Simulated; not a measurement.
# NaOCN, PBE: a self-consistent calculation at fixed positions

Program: an electronic-structure code (development build), plane waves with its own PAW datasets. The cell is strained, with displaced atoms. It was generated, and needn't be a real material.

## Input

Lengths are in Å, energies in eV and positions fractional. Keys for the starting density, mixing and convergence are left out.

```yaml
crystal:
  lattice:
    - [1.178331, -3.38583, -0.000269]
    - [-0.00057, 1.897426, -3.03911]
    - [4.273957, 3.384643, 0.00055]
  atoms:
    - { symbol: Na, position: [0.498919, 0.499353, 0.50634] }
    - { symbol: O, position: [0.90287, 0.071621, 0.755254] }
    - { symbol: C, position: [0.003501, 0.015975, 0.995009] }
    - { symbol: "N", position: [0.080277, 0.898347, 0.235714] }
kpoints:
  mp_grid: { grid: [6, 6, 4], shift: [0.0, 0.0, 0.0] }
magnetization:
  spin_polarized: false
scf:
  occupations: { method: fermi_dirac }
  lower_state_search: "off"
hamiltonian:
  pseudopotentials: { kind: paw }
  xc: pbe
basis:
  ecutwfc: 420
```

## Result

- Free energy: -2689.9930 eV per cell, -672.4982 eV per atom (its zero depends on the PAW datasets)
- Energy extrapolated to zero smearing: -2689.9930 eV per cell
- Valence electrons: 24
- k-points at the start of the run: 76
- Spin: not polarised

Electrons near each atom are the smooth valence density's integral over a sphere (radii in Å: Na 1.40, O 0.95, C 1.06, N 1.02). The spheres may overlap, only waves up to 11 Å⁻¹ are summed, and the values aren't ionic charges.

| Atom | Electrons |
|---|---|
| Na 1 | 8.33 |
| O 2 | 6.01 |
| C 3 | 5.45 |
| N 4 | 5.26 |

Long-wave Fourier components of the smooth valence density, as its integral over the cell times exp(-iG·r), in electrons:

| h k l | d, Å | Re | Im |
|---|---|---|---|
| 0 0 1 | 5.044 | -4.18 | 1.29 |
| 1 0 0 | 3.041 | 2.18 | 0.78 |
| 1 -1 -1 | 3.041 | 2.74 | -1.08 |
| 0 1 0 | 3.039 | 2.29 | -0.09 |
| 1 0 -1 | 2.872 | 13.0 | -0.49 |
| 1 -1 0 | 2.872 | 12.0 | 0.90 |
| 0 1 1 | 2.870 | 12.8 | 0.97 |
| 0 0 2 | 2.522 | 1.00 | -0.82 |
| 1 0 1 | 2.400 | 4.43 | 0.43 |
| 1 -1 -2 | 2.400 | 5.27 | -0.20 |
| 0 1 -1 | 2.399 | 4.63 | -0.98 |
| 1 -1 1 | 2.167 | -9.25 | 0.87 |
| 1 0 -2 | 2.167 | -8.75 | -1.17 |
| 0 1 2 | 2.166 | -8.86 | 0.29 |

This state isn't known to be the ground state.
